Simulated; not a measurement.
# Al6W3, PBE: a self-consistent calculation at fixed positions

Program: an electronic-structure code (development build), plane waves with its own PAW datasets. The cell is a crystal's, with a point defect. It was generated, and needn't be a real material.

## Input

Lengths are in Å, energies in eV and positions fractional. Keys for the starting density, mixing and convergence are left out.

```yaml
crystal:
  lattice:
    - [4.671075, 0.023049, -0.050165]
    - [-2.315577, 4.090398, -0.004576]
    - [-0.069878, -0.047704, 6.684972]
  atoms:
    - { symbol: Al, position: [0.52908, 0.511761, 0.166788] }
    - { symbol: W, position: [0.98207, 0.519655, 0.820831] }
    - { symbol: W, position: [0.469081, 0.027399, 0.487117] }
    - { symbol: Al, position: [0.840254, 0.157374, 0.162215] }
    - { symbol: Al, position: [0.697493, 0.861261, 0.836545] }
    - { symbol: Al, position: [0.832639, 0.695909, 0.501027] }
    - { symbol: Al, position: [0.186065, 0.846167, 0.19442] }
    - { symbol: W, position: [0.329783, 0.148222, 0.845089] }
    - { symbol: Al, position: [0.182614, 0.338306, 0.505138] }
kpoints:
  mp_grid: { grid: [5, 5, 3], shift: [0.5, 0.0, 0.5] }
magnetization:
  spin_polarized: false
scf:
  occupations: { method: fermi_dirac, width: 0.0435 }
  lower_state_search: "off"
hamiltonian:
  pseudopotentials: { kind: paw }
  xc: pbe
basis:
  ecutwfc: 420
```

## Result

- Free energy: -34376.4274 eV per cell, -3819.6030 eV per atom (its zero depends on the PAW datasets)
- Energy extrapolated to zero smearing: -34376.4097 eV per cell
- Valence electrons: 60
- k-points at the start of the run: 38
- Spin: not polarised

Electrons near each atom are the smooth valence density's integral over a sphere (radii in Å: Al 1.40, W 1.40). The spheres may overlap, only waves up to 11 Å⁻¹ are summed, and the values aren't ionic charges.

| Atom | Electrons |
|---|---|
| Al 1 | 2.50 |
| W 2 | 12.76 |
| W 3 | 12.87 |
| Al 4 | 2.52 |
| Al 5 | 2.74 |
| Al 6 | 2.74 |
| Al 7 | 2.86 |
| W 8 | 12.81 |
| Al 9 | 2.71 |

Long-wave Fourier components of the smooth valence density, as its integral over the cell times exp(-iG·r), in electrons:

| h k l | d, Å | Re | Im |
|---|---|---|---|
| 0 0 1 | 6.683 | -0.38 | 16.2 |
| 0 1 0 | 4.101 | 5.73 | -7.09 |
| 1 0 0 | 4.075 | -3.87 | -8.05 |
| 1 -1 0 | 4.042 | -12.2 | -13.5 |
| 1 0 -1 | 3.519 | 4.29 | -6.28 |
| 0 1 -1 | 3.518 | -12.5 | 2.09 |
| 1 -1 -1 | 3.476 | -1.54 | 1.78 |
| 0 1 1 | 3.474 | -4.00 | -5.61 |
| 1 -1 1 | 3.442 | 12.8 | -5.15 |
| 1 0 1 | 3.441 | 13.1 | 3.35 |
| 0 0 2 | 3.342 | -0.19 | 14.3 |
| 1 0 -2 | 2.617 | -13.1 | -0.74 |
| 0 1 -2 | 2.609 | 4.21 | 0.24 |
| 1 -1 -2 | 2.590 | -9.07 | 3.92 |

This state isn't known to be the ground state.
